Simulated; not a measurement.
# SbPdYb, PBE with spin-orbit coupling: a self-consistent calculation at fixed positions

Program: an electronic-structure code (development build), plane waves with its own PAW datasets. The cell is a crystal's, with a point defect. It was generated, and needn't be a real material.

## Input

Lengths are in Å, energies in eV and positions fractional. Keys for the starting density, mixing and convergence are left out.

```yaml
crystal:
  lattice:
    - [0.009528, 3.226511, 3.272643]
    - [3.254251, -0.045544, 3.327716]
    - [3.234642, 3.261975, -0.025936]
  atoms:
    - { symbol: Sb, position: [0.013363, 0.962205, 0.99073] }
    - { symbol: Pd, position: [0.523044, 0.478504, 0.4871] }
    - { symbol: Yb, position: [0.240288, 0.24667, 0.273575] }
kpoints:
  mp_grid: { grid: [5, 5, 5], shift: [0.0, 0.0, 0.0] }
magnetization:
  noncollinear: true
  spin_orbit: true
scf:
  occupations: { method: gaussian, width: 0.0167 }
hamiltonian:
  pseudopotentials: { kind: paw_fr }
  xc: pbe
basis:
  ecutwfc: 420
```

## Result

- Free energy: -27273.2555 eV per cell, -9091.0852 eV per atom (its zero depends on the PAW datasets)
- Energy extrapolated to zero smearing: -27273.2550 eV per cell
- Valence electrons: 57
- k-points at the start of the run: 63
- Spin: spinor wavefunctions, with every site's spin moment under 0.01 μB

Electrons near each atom are the smooth valence density's integral over a sphere (radii in Å: Sb 1.40, Pd 1.40, Yb 1.40). The spheres may overlap, only waves up to 11 Å⁻¹ are summed, and the values aren't ionic charges.

| Atom | Electrons |
|---|---|
| Sb 1 | 13.27 |
| Pd 2 | 17.25 |
| Yb 3 | 22.32 |

Long-wave Fourier components of the smooth valence density, as its integral over the cell times exp(-iG·r), in electrons:

| h k l | d, Å | Re | Im |
|---|---|---|---|
| 0 1 0 | 3.825 | -2.87 | -17.9 |
| 0 0 1 | 3.794 | -5.77 | -18.7 |
| 1 1 1 | 3.755 | -2.02 | 19.6 |
| 1 0 0 | 3.741 | -1.82 | -17.2 |
| 1 1 0 | 3.312 | 4.73 | -0.08 |
| 1 0 1 | 3.266 | 4.73 | 0.46 |
| 0 1 1 | 3.240 | 4.08 | 7.61 |
| 0 1 -1 | 2.355 | 29.7 | 4.07 |
| 1 2 1 | 2.326 | 28.8 | 4.26 |
| 1 0 -1 | 2.306 | 28.8 | -0.17 |
| 1 -1 0 | 2.304 | 28.7 | -4.11 |
| 2 1 1 | 2.298 | 29.3 | 0.15 |
| 1 1 2 | 2.297 | 28.7 | 0.31 |
| 1 2 0 | 2.010 | -3.24 | 13.1 |

This state isn't known to be the ground state.
